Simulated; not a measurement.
# Tm2Si2Mn, PBE: a self-consistent calculation at fixed positions

Program: an electronic-structure code (development build), plane waves with its own PAW datasets. The cell is a known structure type with other elements put in, then strained and with its atoms displaced. It was generated, and needn't be a real material.

## Input

Lengths are in Å, energies in eV and positions fractional. Keys for the starting density, mixing and convergence are left out.

```yaml
crystal:
  lattice:
    - [-0.011628, 0.010847, 3.927024]
    - [4.048994, -2.699692, 1.943366]
    - [4.090086, 2.743111, -1.968039]
  atoms:
    - { symbol: Tm, position: [0.493967, 0.707371, 0.681829] }
    - { symbol: Tm, position: [0.560637, 0.269648, 0.276512] }
    - { symbol: Si, position: [0.804987, 0.714181, 0.270309] }
    - { symbol: Si, position: [0.190267, 0.251988, 0.716858] }
    - { symbol: Mn, position: [0.036853, 0.023832, 0.026362] }
kpoints:
  mp_grid: { grid: [6, 4, 4], shift: [0.0, 0.5, 0.5] }
magnetization:
  spin_polarized: false
scf:
  occupations: { method: fermi_dirac }
  lower_state_search: "off"
hamiltonian:
  pseudopotentials: { kind: paw }
  xc: pbe
basis:
  ecutwfc: 420
```

## Result

- Free energy: -30994.3317 eV per cell, -6198.8663 eV per atom (its zero depends on the PAW datasets)
- Energy extrapolated to zero smearing: -30993.9623 eV per cell
- Valence electrons: 69
- k-points at the start of the run: 48
- Spin: not polarised

Electrons near each atom are the smooth valence density's integral over a sphere (radii in Å: Tm 1.40, Si 1.40, Mn 1.40). The spheres may overlap, only waves up to 11 Å⁻¹ are summed, and the values aren't ionic charges.

| Atom | Electrons |
|---|---|
| Tm 1 | 21.07 |
| Tm 2 | 21.13 |
| Si 3 | 3.63 |
| Si 4 | 3.74 |
| Mn 5 | 14.72 |

Long-wave Fourier components of the smooth valence density, as its integral over the cell times exp(-iG·r), in electrons:

| h k l | d, Å | Re | Im |
|---|---|---|---|
| 0 0 1 | 4.553 | 0.64 | -3.61 |
| 0 1 0 | 4.508 | 4.62 | -2.50 |
| 0 1 1 | 4.069 | -15.9 | -9.70 |
| 1 0 -1 | 3.545 | 11.1 | -1.61 |
| 1 1 0 | 3.528 | 21.0 | -6.08 |
| 1 0 0 | 3.195 | -19.9 | 2.96 |
| 1 1 -1 | 3.178 | -21.2 | 5.04 |
| 0 1 -1 | 2.727 | 37.6 | -1.70 |
| 1 0 -2 | 2.518 | 32.8 | -10.1 |
| 1 1 1 | 2.515 | 29.7 | -4.01 |
| 1 -1 -1 | 2.511 | 34.6 | -9.16 |
| 1 2 0 | 2.491 | 30.7 | -5.25 |
| 0 1 2 | 2.439 | 26.2 | 2.25 |
| 0 2 1 | 2.419 | 24.6 | 0.73 |

This state isn't known to be the ground state.
